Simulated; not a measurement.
# K2BiTmO6, PBE +U: a self-consistent calculation at fixed positions

Program: an electronic-structure code (development build), plane waves with its own PAW datasets. The cell is a known structure type with other elements put in, at an estimated volume. It was generated, and needn't be a real material.

## Input

Lengths are in Å, energies in eV and positions fractional. Keys for the starting density, mixing and convergence are left out.

```yaml
crystal:
  lattice:
    - [0.0, 4.238481, 4.238481]
    - [4.238481, 0.0, 4.238481]
    - [4.238481, 4.238481, 0.0]
  atoms:
    - { symbol: K, position: [0.25, 0.25, 0.25] }
    - { symbol: K, position: [0.75, 0.75, 0.75] }
    - { symbol: Bi, position: [0.0, 0.0, 0.0] }
    - { symbol: Tm, position: [0.5, 0.5, 0.5], spin: 2.0 }
    - { symbol: O, position: [0.758, 0.242, 0.242] }
    - { symbol: O, position: [0.242, 0.758, 0.242] }
    - { symbol: O, position: [0.242, 0.758, 0.758] }
    - { symbol: O, position: [0.758, 0.242, 0.758] }
    - { symbol: O, position: [0.242, 0.242, 0.758] }
    - { symbol: O, position: [0.758, 0.758, 0.242] }
kpoints:
  mp_grid: { grid: [4, 4, 4], shift: [0.0, 0.0, 0.0] }
magnetization:
  spin_polarized: true
scf:
  occupations: { method: fermi_dirac }
hamiltonian:
  pseudopotentials: { kind: paw }
  xc: pbe
  hubbard:
    projectors: all-electron-ortho-atomic
    sites:
      - { species: Tm, l: f, u_eff: 4.27 }
      - { species: O, l: p, u_eff: 0.0 }
    v: [{ species: [Tm, O], l: [f, p], v: 1.48, r_cut: 2.624 }]
basis:
  ecutwfc: 420
```

## Result

- Free energy: -31787.5599 eV per cell, -3178.7560 eV per atom (its zero depends on the PAW datasets)
- Energy extrapolated to zero smearing: -31787.4606 eV per cell
- Valence electrons: 92
- k-points at the start of the run: 36 (the crystal's symmetry wasn't imposed)
- Spin: collinear
- Total spin moment of the cell: about 3.8 μB

Electrons near each atom are the smooth valence density's integral over a sphere (radii in Å: K 1.40, Bi 1.40, Tm 1.40, O 0.95). The spheres may overlap, only waves up to 11 Å⁻¹ are summed, and the values aren't ionic charges. The spin moments are the program's own, from other spheres that don't overlap.

| Atom | Electrons | Spin moment, μB |
|---|---|---|
| K 1 | 7.87 | 0.00 |
| K 2 | 7.87 | 0.00 |
| Bi 3 | 13.39 | 0.00 |
| Tm 4 | 21.09 | 1.93 |
| O 5 | 5.62 | 0.28 |
| O 6 | 5.62 | 0.28 |
| O 7 | 5.62 | 0.28 |
| O 8 | 5.62 | 0.28 |
| O 9 | 5.62 | 0.28 |
| O 10 | 5.62 | 0.28 |

Long-wave Fourier components of the smooth valence density, as its integral over the cell times exp(-iG·r), in electrons:

| h k l | d, Å | Re | Im |
|---|---|---|---|
| 0 0 1 | 4.894 | -6.42 | 0.00 |
| 0 1 0 | 4.894 | -6.42 | 0.00 |
| 1 0 0 | 4.894 | -6.42 | 0.00 |
| 1 1 1 | 4.894 | -6.42 | 0.00 |
| 0 1 1 | 4.239 | 26.2 | 0.00 |
| 1 0 1 | 4.239 | 26.3 | 0.00 |
| 1 1 0 | 4.239 | 26.3 | 0.00 |
| 0 1 -1 | 2.997 | 24.5 | 0.00 |
| 1 0 -1 | 2.997 | 24.5 | 0.00 |
| 1 1 2 | 2.997 | 24.5 | 0.00 |
| 1 2 1 | 2.997 | 24.5 | 0.00 |
| 1 -1 0 | 2.997 | 24.5 | 0.00 |
| 2 1 1 | 2.997 | 24.5 | 0.00 |
| 0 1 2 | 2.556 | -8.00 | 0.00 |

This state isn't known to be the ground state. An open f shell has many self-consistent states, and a run often ends in a higher one.
